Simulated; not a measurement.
# O6CoReSr2, r2SCAN: a self-consistent calculation at fixed positions

Program: an electronic-structure code (development build), plane waves with its own PAW datasets. The cell matches entry 4031263 of the Crystallography Open Database, at 1.026 times its volume per atom.

## Input

Lengths are in Å, energies in eV and positions fractional. Keys for the starting density, mixing and convergence are left out.

```yaml
crystal:
  lattice:
    - [0.0, 5.610403, 0.0]
    - [5.610403, 0.0, 0.0]
    - [2.805202, 2.805202, -4.009606]
  atoms:
    - { symbol: O, position: [0.2282, 0.2897, 0.0] }
    - { symbol: O, position: [0.2897, 0.7718, 0.0] }
    - { symbol: O, position: [0.7718, 0.7103, 0.0] }
    - { symbol: O, position: [0.7103, 0.2282, 0.0] }
    - { symbol: Co, position: [0.0, 0.0, 0.0] }
    - { symbol: Re, position: [0.5, 0.5, 0.0] }
    - { symbol: Sr, position: [0.75, 0.25, 0.5] }
    - { symbol: Sr, position: [0.25, 0.75, 0.5] }
    - { symbol: O, position: [0.2575, 0.2575, 0.485] }
    - { symbol: O, position: [0.7425, 0.7425, 0.515] }
kpoints:
  mp_grid: { grid: [4, 4, 5], shift: [0.5, 0.5, 0.0] }
magnetization:
  spin_polarized: false
scf:
  occupations: { method: fermi_dirac }
  lower_state_search: "off"
hamiltonian:
  pseudopotentials: { kind: paw }
  xc: r2scan
basis:
  ecutwfc: 500
```

## Result

- Free energy: -26540.4450 eV per cell, -2654.0445 eV per atom (its zero depends on the PAW datasets)
- Energy extrapolated to zero smearing: -26540.3107 eV per cell
- Valence electrons: 88
- k-points at the start of the run: 40
- Spin: not polarised

Electrons near each atom are the smooth valence density's integral over a sphere (radii in Å: O 0.95, Co 1.39, Re 1.40, Sr 1.40). The spheres may overlap, only waves up to 11 Å⁻¹ are summed, and the values aren't ionic charges.

| Atom | Electrons |
|---|---|
| O 1 | 5.75 |
| O 2 | 5.75 |
| O 3 | 5.75 |
| O 4 | 5.75 |
| Co 5 | 16.66 |
| Re 6 | 14.54 |
| Sr 7 | 8.01 |
| Sr 8 | 8.01 |
| O 9 | 5.74 |
| O 10 | 5.74 |

Long-wave Fourier components of the smooth valence density, as its integral over the cell times exp(-iG·r), in electrons:

| h k l | d, Å | Re | Im |
|---|---|---|---|
| 0 1 0 | 4.597 | 1.88 | 0.00 |
| 0 1 1 | 4.597 | 1.88 | 0.00 |
| 1 0 0 | 4.597 | 1.88 | 0.00 |
| 1 0 1 | 4.597 | 1.88 | 0.00 |
| 0 0 1 | 4.010 | 22.4 | 0.00 |
| 1 -1 0 | 3.967 | 21.5 | 0.00 |
| 1 1 1 | 3.967 | 21.5 | 0.00 |
| 1 -1 1 | 2.820 | 18.9 | 0.00 |
| 1 -1 -1 | 2.820 | 18.9 | 0.00 |
| 1 1 0 | 2.820 | 18.9 | 0.00 |
| 1 1 2 | 2.820 | 18.9 | 0.00 |
| 0 2 1 | 2.805 | 20.8 | 0.00 |
| 2 0 1 | 2.805 | 20.8 | 0.00 |
| 0 1 2 | 2.413 | 5.12 | 0.00 |

This state isn't known to be the ground state.
